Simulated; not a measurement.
# Si4N6Na2, PBE: a self-consistent calculation at fixed positions

Program: an electronic-structure code (development build), plane waves with its own PAW datasets. The cell matches entry 4030500 of the Crystallography Open Database, at 1.042 times its volume per atom.

## Input

Lengths are in Å, energies in eV and positions fractional. Keys for the starting density, mixing and convergence are left out.

```yaml
crystal:
  lattice:
    - [4.799651, 2.789151, 0.0]
    - [4.799651, -2.789151, 0.0]
    - [0.0, 0.0, -4.945648]
  atoms:
    - { symbol: Si, position: [0.019, 0.323, 0.0] }
    - { symbol: Si, position: [0.981, 0.677, 0.5] }
    - { symbol: Si, position: [0.677, 0.981, 0.0] }
    - { symbol: Si, position: [0.323, 0.019, 0.5] }
    - { symbol: "N", position: [0.077, 0.373, 0.627] }
    - { symbol: "N", position: [0.923, 0.627, 0.127] }
    - { symbol: "N", position: [0.627, 0.923, 0.627] }
    - { symbol: "N", position: [0.373, 0.077, 0.127] }
    - { symbol: "N", position: [0.195, 0.805, 0.524] }
    - { symbol: "N", position: [0.805, 0.195, 0.024] }
    - { symbol: Na, position: [0.343, 0.657, 0.025] }
    - { symbol: Na, position: [0.657, 0.343, 0.525] }
kpoints:
  mp_grid: { grid: [4, 4, 4], shift: [0.5, 0.5, 0.5] }
magnetization:
  spin_polarized: false
scf:
  occupations: { method: fermi_dirac }
  lower_state_search: "off"
hamiltonian:
  pseudopotentials: { kind: paw }
  xc: pbe
basis:
  ecutwfc: 420
```

## Result

- Free energy: -7830.3071 eV per cell, -652.5256 eV per atom (its zero depends on the PAW datasets)
- Energy extrapolated to zero smearing: -7830.3071 eV per cell
- Valence electrons: 64
- k-points at the start of the run: 12
- Spin: not polarised

Electrons near each atom are the smooth valence density's integral over a sphere (radii in Å: Si 1.40, N 1.02, Na 1.40). The spheres may overlap, only waves up to 11 Å⁻¹ are summed, and the values aren't ionic charges.

| Atom | Electrons |
|---|---|
| Si 1 | 5.57 |
| Si 2 | 5.57 |
| Si 3 | 5.57 |
| Si 4 | 5.57 |
| N 5 | 5.26 |
| N 6 | 5.26 |
| N 7 | 5.26 |
| N 8 | 5.26 |
| N 9 | 5.23 |
| N 10 | 5.23 |
| Na 11 | 8.40 |
| Na 12 | 8.40 |

Long-wave Fourier components of the smooth valence density, as its integral over the cell times exp(-iG·r), in electrons:

| h k l | d, Å | Re | Im |
|---|---|---|---|
| 0 1 0 | 4.823 | -1.33 | 0.00 |
| 1 0 0 | 4.823 | -1.33 | 0.00 |
| 1 1 0 | 4.800 | 2.74 | 0.00 |
| 0 1 1 | 3.453 | 2.14 | 3.54 |
| 0 1 -1 | 3.453 | -2.14 | 3.54 |
| 1 0 1 | 3.453 | -2.14 | -3.54 |
| 1 0 -1 | 3.453 | 2.14 | -3.54 |
| 1 -1 0 | 2.789 | -15.3 | 0.00 |
| 2 1 0 | 2.776 | -9.97 | 0.00 |
| 1 2 0 | 2.776 | -9.97 | 0.00 |
| 0 0 2 | 2.473 | 19.0 | -17.5 |
| 1 -1 1 | 2.429 | -5.77 | 8.49 |
| 1 -1 -1 | 2.429 | 5.77 | 8.49 |
| 1 2 1 | 2.420 | -2.23 | 2.96 |

This state isn't known to be the ground state.
